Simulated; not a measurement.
# Pb8Br16Cl, PBEsol: a self-consistent calculation at fixed positions

Program: an electronic-structure code (development build), plane waves with its own PAW datasets. The cell is a crystal's, with a point defect. It was generated, and needn't be a real material.

## Input

Lengths are in Å, energies in eV and positions fractional. Keys for the starting density, mixing and convergence are left out.

```yaml
crystal:
  lattice:
    - [9.426962, -0.017807, -0.122578]
    - [-0.015177, 8.223305, 0.225829]
    - [-0.123459, 0.266863, 9.600517]
  atoms:
    - { symbol: Pb, position: [0.076902, 0.258489, 0.114596] }
    - { symbol: Pb, position: [0.089596, 0.261636, 0.62744] }
    - { symbol: Pb, position: [0.916077, 0.724714, 0.387994] }
    - { symbol: Pb, position: [0.919477, 0.733952, 0.865599] }
    - { symbol: Pb, position: [0.578192, 0.229253, 0.371471] }
    - { symbol: Pb, position: [0.587083, 0.234453, 0.876979] }
    - { symbol: Pb, position: [0.420269, 0.765115, 0.129326] }
    - { symbol: Pb, position: [0.402699, 0.759024, 0.628347] }
    - { symbol: Br, position: [0.064917, 0.85868, 0.140603] }
    - { symbol: Br, position: [0.069577, 0.855429, 0.622572] }
    - { symbol: Br, position: [0.934498, 0.135501, 0.376394] }
    - { symbol: Br, position: [0.921506, 0.155551, 0.865761] }
    - { symbol: Br, position: [0.56333, 0.640924, 0.371856] }
    - { symbol: Br, position: [0.567379, 0.640479, 0.877775] }
    - { symbol: Br, position: [0.434424, 0.36085, 0.123534] }
    - { symbol: Br, position: [0.444751, 0.338801, 0.63183] }
    - { symbol: Br, position: [0.827509, 0.480885, 0.121674] }
    - { symbol: Br, position: [0.834549, 0.489318, 0.62771] }
    - { symbol: Br, position: [0.176125, 0.515435, 0.381455] }
    - { symbol: Br, position: [0.168499, 0.5287, 0.87783] }
    - { symbol: Br, position: [0.318201, 0.034636, 0.365228] }
    - { symbol: Br, position: [0.335126, 0.025783, 0.859293] }
    - { symbol: Br, position: [0.674521, 0.975258, 0.133312] }
    - { symbol: Br, position: [0.678477, 0.987642, 0.631218] }
    - { symbol: Cl, position: [0.175033, 0.588162, 0.122527] }
kpoints:
  mp_grid: { grid: [2, 3, 2], shift: [0.5, 0.0, 0.0] }
magnetization:
  spin_polarized: false
scf:
  occupations: { method: fermi_dirac }
  lower_state_search: "off"
hamiltonian:
  pseudopotentials: { kind: paw }
  xc: pbesol
basis:
  ecutwfc: 420
```

## Result

- Free energy: -138901.1233 eV per cell, -5556.0449 eV per atom (its zero depends on the PAW datasets)
- Energy extrapolated to zero smearing: -138901.0442 eV per cell
- Valence electrons: 231
- k-points at the start of the run: 6
- Spin: not polarised

Electrons near each atom are the smooth valence density's integral over a sphere (radii in Å: Pb 1.40, Br 1.40, Cl 1.28). The spheres may overlap, only waves up to 11 Å⁻¹ are summed, and the values aren't ionic charges.

| Atom | Electrons |
|---|---|
| Pb 1 | 11.79 |
| Pb 2 | 11.77 |
| Pb 3 | 11.78 |
| Pb 4 | 11.77 |
| Pb 5 | 11.78 |
| Pb 6 | 11.80 |
| Pb 7 | 11.83 |
| Pb 8 | 11.72 |
| Br 9 | 6.11 |
| Br 10 | 6.07 |
| Br 11 | 6.03 |
| Br 12 | 6.06 |
| Br 13 | 6.05 |
| Br 14 | 6.04 |
| Br 15 | 6.07 |
| Br 16 | 6.07 |
| Br 17 | 6.01 |
| Br 18 | 6.02 |
| Br 19 | 6.04 |
| Br 20 | 6.07 |
| Br 21 | 6.01 |
| Br 22 | 6.02 |
| Br 23 | 6.03 |
| Br 24 | 6.00 |
| Cl 25 | 6.34 |

Long-wave Fourier components of the smooth valence density, as the integral over the cell of the density times exp(-iG·r), in electrons:

| h k l | d, Å | Re | Im |
|---|---|---|---|
| 0 0 1 | 9.587 | 3.81 | -2.70 |
| 1 0 0 | 9.425 | 3.55 | -5.92 |
| 0 1 0 | 8.214 | -5.34 | 2.29 |
| 1 0 -1 | 6.809 | 3.84 | -2.12 |
| 1 0 1 | 6.636 | -3.46 | -1.94 |
| 0 1 1 | 6.415 | -2.07 | 3.32 |
| 1 -1 0 | 6.200 | -8.86 | 1.24 |
| 1 1 0 | 6.184 | -2.14 | 6.93 |
| 0 1 -1 | 6.074 | -6.82 | -2.23 |
| 1 -1 -1 | 5.351 | -7.51 | 3.26 |
| 1 1 1 | 5.256 | 3.59 | 0.76 |
| 1 1 -1 | 5.139 | -1.19 | 2.09 |
| 1 -1 1 | 5.073 | -1.07 | 6.23 |
| 0 0 2 | 4.794 | -3.07 | -5.65 |

This state isn't known to be the ground state.
